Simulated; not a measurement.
# Na2Au4, a composed functional: a self-consistent calculation at fixed positions

Program: an electronic-structure code (development build), plane waves with its own PAW datasets. The cell matches entry 1510443 of the Crystallography Open Database, at 1.034 times its volume per atom.

## Input

Lengths are in Å, energies in eV and positions fractional. Keys for the starting density, mixing and convergence are left out.

```yaml
crystal:
  lattice:
    - [0.0, 3.969498, 3.969498]
    - [3.969498, 0.0, 3.969498]
    - [3.969498, 3.969498, 0.0]
  atoms:
    - { symbol: Na, position: [0.0, 0.0, 0.0] }
    - { symbol: Na, position: [0.25, 0.25, 0.25] }
    - { symbol: Au, position: [0.625, 0.625, 0.625] }
    - { symbol: Au, position: [0.125, 0.625, 0.625] }
    - { symbol: Au, position: [0.625, 0.625, 0.125] }
    - { symbol: Au, position: [0.625, 0.125, 0.625] }
kpoints:
  mp_grid: { grid: [4, 4, 4], shift: [0.0, 0.0, 0.0] }
magnetization:
  spin_polarized: false
scf:
  occupations: { method: gaussian, width: 0.0216 }
  lower_state_search: "off"
hamiltonian:
  pseudopotentials: { kind: paw }
  xc: { exchange: slater, correlation: lyp }
basis:
  ecutwfc: 420
```

## Result

- Free energy: -53944.0527 eV per cell, -8990.6754 eV per atom (its zero depends on the PAW datasets)
- Energy extrapolated to zero smearing: -53944.0521 eV per cell
- Valence electrons: 94
- k-points at the start of the run: 8
- Spin: not polarised

Electrons near each atom are the smooth valence density's integral over a sphere (radii in Å: Na 1.40, Au 1.40). The spheres may overlap, only waves up to 11 Å⁻¹ are summed, and the values aren't ionic charges.

| Atom | Electrons |
|---|---|
| Na 1 | 8.28 |
| Na 2 | 8.28 |
| Au 3 | 17.81 |
| Au 4 | 17.81 |
| Au 5 | 17.81 |
| Au 6 | 17.81 |

Long-wave Fourier components of the smooth valence density, as its integral over the cell times exp(-iG·r), in electrons:

| h k l | d, Å | Re | Im |
|---|---|---|---|
| 0 0 1 | 4.584 | -13.9 | 13.9 |
| 0 1 0 | 4.584 | -13.9 | 13.9 |
| 1 0 0 | 4.584 | -13.9 | 13.9 |
| 1 1 1 | 4.584 | -13.9 | -13.9 |
| 1 2 1 | 2.807 | 12.9 | 0.00 |
| 2 1 1 | 2.807 | 12.9 | 0.00 |
| 0 1 -1 | 2.807 | 12.9 | 0.00 |
| 1 0 -1 | 2.807 | 12.9 | 0.00 |
| 1 1 2 | 2.807 | 12.9 | 0.00 |
| 1 -1 0 | 2.807 | 12.9 | 0.00 |
| 1 1 -1 | 2.394 | 18.9 | -18.9 |
| 1 2 0 | 2.394 | 18.9 | 18.9 |
| 2 1 0 | 2.394 | 18.9 | 18.9 |
| 2 2 1 | 2.394 | 18.9 | -18.9 |

This state isn't known to be the ground state.
